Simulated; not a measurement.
# Ni4Cr8S16, r2SCAN +U: a self-consistent calculation at fixed positions

Program: an electronic-structure code (development build), plane waves with its own PAW datasets. The cell is disordered. It was generated, and needn't be a real material.

## Input

Lengths are in Å, energies in eV and positions fractional. Keys for the starting density, mixing and convergence are left out.

```yaml
crystal:
  lattice:
    - [8.08147, -0.339799, -1.022274]
    - [0.401499, 6.726847, -0.007573]
    - [-0.965736, -0.229214, 8.802453]
  atoms:
    - { symbol: Ni, position: [0.315268, 0.198116, 0.532881] }
    - { symbol: Ni, position: [0.523328, 0.493828, 0.522182] }
    - { symbol: Ni, position: [0.113409, 0.01817, 0.94907] }
    - { symbol: Ni, position: [0.437343, 0.367063, 0.225158] }
    - { symbol: Cr, position: [0.070032, 0.922588, 0.405559] }
    - { symbol: Cr, position: [0.556053, 0.900221, 0.562531] }
    - { symbol: Cr, position: [0.15927, 0.602375, 0.219239] }
    - { symbol: Cr, position: [0.721484, 0.210226, 0.41331] }
    - { symbol: Cr, position: [0.715963, 0.085779, 0.879264] }
    - { symbol: Cr, position: [0.837774, 0.792865, 0.125873] }
    - { symbol: Cr, position: [0.726073, 0.391151, 0.115164] }
    - { symbol: Cr, position: [0.909265, 0.980554, 0.657332] }
    - { symbol: S, position: [0.981425, 0.41819, 0.384795] }
    - { symbol: S, position: [0.326208, 0.928044, 0.195308] }
    - { symbol: S, position: [0.22371, 0.596661, 0.529164] }
    - { symbol: S, position: [0.842525, 0.513773, 0.601079] }
    - { symbol: S, position: [0.813209, 0.710091, 0.827506] }
    - { symbol: S, position: [0.507238, 0.68907, 0.095999] }
    - { symbol: S, position: [0.23159, 0.886944, 0.696112] }
    - { symbol: S, position: [0.990295, 0.154401, 0.167824] }
    - { symbol: S, position: [0.588402, 0.035703, 0.145182] }
    - { symbol: S, position: [0.101106, 0.638813, 0.815837] }
    - { symbol: S, position: [0.390228, 0.448061, 0.761244] }
    - { symbol: S, position: [0.097004, 0.317734, 0.678076] }
    - { symbol: S, position: [0.239922, 0.36335, 0.958591] }
    - { symbol: S, position: [0.521597, 0.767703, 0.834347] }
    - { symbol: S, position: [0.925478, 0.37454, 0.864621] }
    - { symbol: S, position: [0.400767, 0.083001, 0.898614] }
kpoints:
  mp_grid: { grid: [3, 3, 2], shift: [0.0, 0.0, 0.0] }
magnetization:
  spin_polarized: false
scf:
  occupations: { method: cold, width: 0.1182 }
  lower_state_search: "off"
hamiltonian:
  pseudopotentials: { kind: paw }
  xc: r2scan
  hubbard:
    projectors: all-electron-ortho-atomic
    sites: [{ species: Ni, l: d, u: 6.04, j: 0.99 }]
basis:
  ecutwfc: 500
```

## Result

- Free energy: -64889.9645 eV per cell, -2317.4987 eV per atom (its zero depends on the PAW datasets)
- Energy extrapolated to zero smearing: -64889.9656 eV per cell
- Valence electrons: 280
- k-points at the start of the run: 10
- Spin: not polarised

Electrons near each atom are the smooth valence density's integral over a sphere (radii in Å: Ni 1.38, Cr 1.40, S 1.32). The spheres may overlap, only waves up to 11 Å⁻¹ are summed, and the values aren't ionic charges.

| Atom | Electrons |
|---|---|
| Ni 1 | 17.36 |
| Ni 2 | 17.40 |
| Ni 3 | 17.44 |
| Ni 4 | 17.40 |
| Cr 5 | 12.90 |
| Cr 6 | 12.74 |
| Cr 7 | 12.84 |
| Cr 8 | 12.89 |
| Cr 9 | 12.96 |
| Cr 10 | 12.92 |
| Cr 11 | 12.91 |
| Cr 12 | 12.96 |
| S 13 | 5.26 |
| S 14 | 5.20 |
| S 15 | 5.37 |
| S 16 | 5.32 |
| S 17 | 5.38 |
| S 18 | 5.27 |
| S 19 | 5.38 |
| S 20 | 5.20 |
| S 21 | 5.37 |
| S 22 | 5.44 |
| S 23 | 5.33 |
| S 24 | 5.43 |
| S 25 | 5.38 |
| S 26 | 5.37 |
| S 27 | 5.35 |
| S 28 | 5.41 |

Eigenvalues of the Hubbard occupation matrices (for one spin):

- Ni 1 3d: 0.81 0.90 0.91 0.96 0.97
- Ni 2 3d: 0.83 0.86 0.92 0.95 0.97
- Ni 3 3d: 0.79 0.86 0.94 0.95 0.97
- Ni 4 3d: 0.84 0.90 0.91 0.94 0.96

Long-wave Fourier components of the smooth valence density, as the integral over the cell of the density times exp(-iG·r), in electrons:

| h k l | d, Å | Re | Im |
|---|---|---|---|
| 0 0 1 | 8.614 | -10.1 | -4.07 |
| 1 0 0 | 7.931 | -4.60 | -3.16 |
| 0 1 0 | 6.735 | 13.0 | -19.9 |
| 1 0 -1 | 6.651 | 19.1 | 3.07 |
| 0 1 -1 | 5.385 | 15.4 | -16.0 |
| 1 0 1 | 5.260 | 18.7 | 17.8 |
| 0 1 1 | 5.229 | 2.83 | 34.4 |
| 1 1 0 | 5.159 | 25.6 | 23.0 |
| 1 -1 0 | 5.108 | 27.5 | -13.3 |
| 1 1 -1 | 4.809 | -21.1 | 10.8 |
| 1 -1 -1 | 4.659 | 13.4 | -6.00 |
| 0 0 2 | 4.307 | 19.8 | -19.8 |
| 1 0 -2 | 4.215 | -18.9 | -17.1 |
| 1 -1 1 | 4.169 | -26.0 | 6.75 |

This state isn't known to be the ground state. Spin polarisation was switched off, and a magnetic state may lie much lower.
